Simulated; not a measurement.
# PdCl3STl2, LDA with spin-orbit coupling: a self-consistent calculation at fixed positions

Program: an electronic-structure code (development build), plane waves with its own PAW datasets. The cell is a crystal's, with a point defect. It was generated, and needn't be a real material.

## Input

Lengths are in Å, energies in eV and positions fractional. Keys for the starting density, mixing and convergence are left out.

```yaml
crystal:
  lattice:
    - [7.162256, 0.14417, -0.022224]
    - [0.14417, 7.103693, 0.100614]
    - [-0.013285, 0.060146, 4.19087]
  atoms:
    - { symbol: Pd, position: [0.004581, 0.99201, 0.012536], spin: 1, spin_axis: [-0.00317, 0.01435, 0.99989] }
    - { symbol: Cl, position: [0.231712, 0.23076, 0.001899] }
    - { symbol: S, position: [0.764808, 0.234641, 0.998068] }
    - { symbol: Cl, position: [0.796643, 0.762255, 0.991358] }
    - { symbol: Cl, position: [0.227263, 0.756148, 0.009666] }
    - { symbol: Tl, position: [0.98718, 0.492948, 0.523535] }
    - { symbol: Tl, position: [0.493955, 0.02287, 0.488635] }
kpoints:
  mp_grid: { grid: [3, 3, 4], shift: [0.5, 0.0, 0.0] }
magnetization:
  noncollinear: true
  spin_orbit: true
scf:
  occupations: { method: fermi_dirac }
hamiltonian:
  pseudopotentials: { kind: paw_fr }
  xc: lda
basis:
  ecutwfc: 420
```

## Result

- Free energy: -33212.4705 eV per cell, -4744.6386 eV per atom (its zero depends on the PAW datasets)
- Energy extrapolated to zero smearing: -33212.3942 eV per cell
- Valence electrons: 71
- k-points at the start of the run: 36
- Spin: spinor wavefunctions
- Total spin moment of the cell: about (0.0, 0.0, 0.1) μB

Electrons near each atom are the smooth valence density's integral over a sphere (radii in Å: Pd 1.40, Cl 1.28, S 1.32, Tl 1.40). The spheres may overlap, only waves up to 11 Å⁻¹ are summed, and the values aren't ionic charges. The spin moments are the program's own, under a smooth weight round each atom that overlaps its neighbours', so an atom can show some of a neighbour's spin and they needn't add up to the total.

| Atom | Electrons | Spin moment (x, y, z), μB |
|---|---|---|
| Pd 1 | 17.38 | 0.00, 0.00, 0.01 |
| Cl 2 | 6.14 | 0.00, 0.00, 0.00 |
| S 3 | 5.04 | 0.00, 0.00, 0.02 |
| Cl 4 | 6.20 | 0.00, 0.00, 0.00 |
| Cl 5 | 6.19 | 0.00, 0.00, 0.00 |
| Tl 6 | 11.11 | 0.00, 0.00, 0.00 |
| Tl 7 | 11.10 | 0.00, 0.00, 0.00 |

Long-wave Fourier components of the smooth valence density, as its integral over the cell times exp(-iG·r), in electrons:

| h k l | d, Å | Re | Im |
|---|---|---|---|
| 1 0 0 | 7.158 | 20.3 | -1.18 |
| 0 1 0 | 7.097 | 18.3 | -0.24 |
| 1 1 0 | 5.145 | -5.37 | 1.44 |
| 1 -1 0 | 4.941 | -3.73 | -4.63 |
| 0 0 1 | 4.189 | 14.6 | -0.47 |
| 0 1 1 | 3.654 | 14.5 | 0.38 |
| 1 0 -1 | 3.627 | 16.5 | -2.60 |
| 1 0 1 | 3.604 | 15.0 | -1.04 |
| 2 0 0 | 3.579 | 14.0 | 2.00 |
| 0 1 -1 | 3.563 | 14.2 | 5.88 |
| 0 2 0 | 3.549 | 12.8 | -0.95 |
| 1 1 1 | 3.274 | 26.6 | -0.56 |
| 2 1 0 | 3.249 | 9.87 | -2.35 |
| 1 -1 -1 | 3.235 | 27.8 | 0.83 |

This state isn't known to be the ground state.
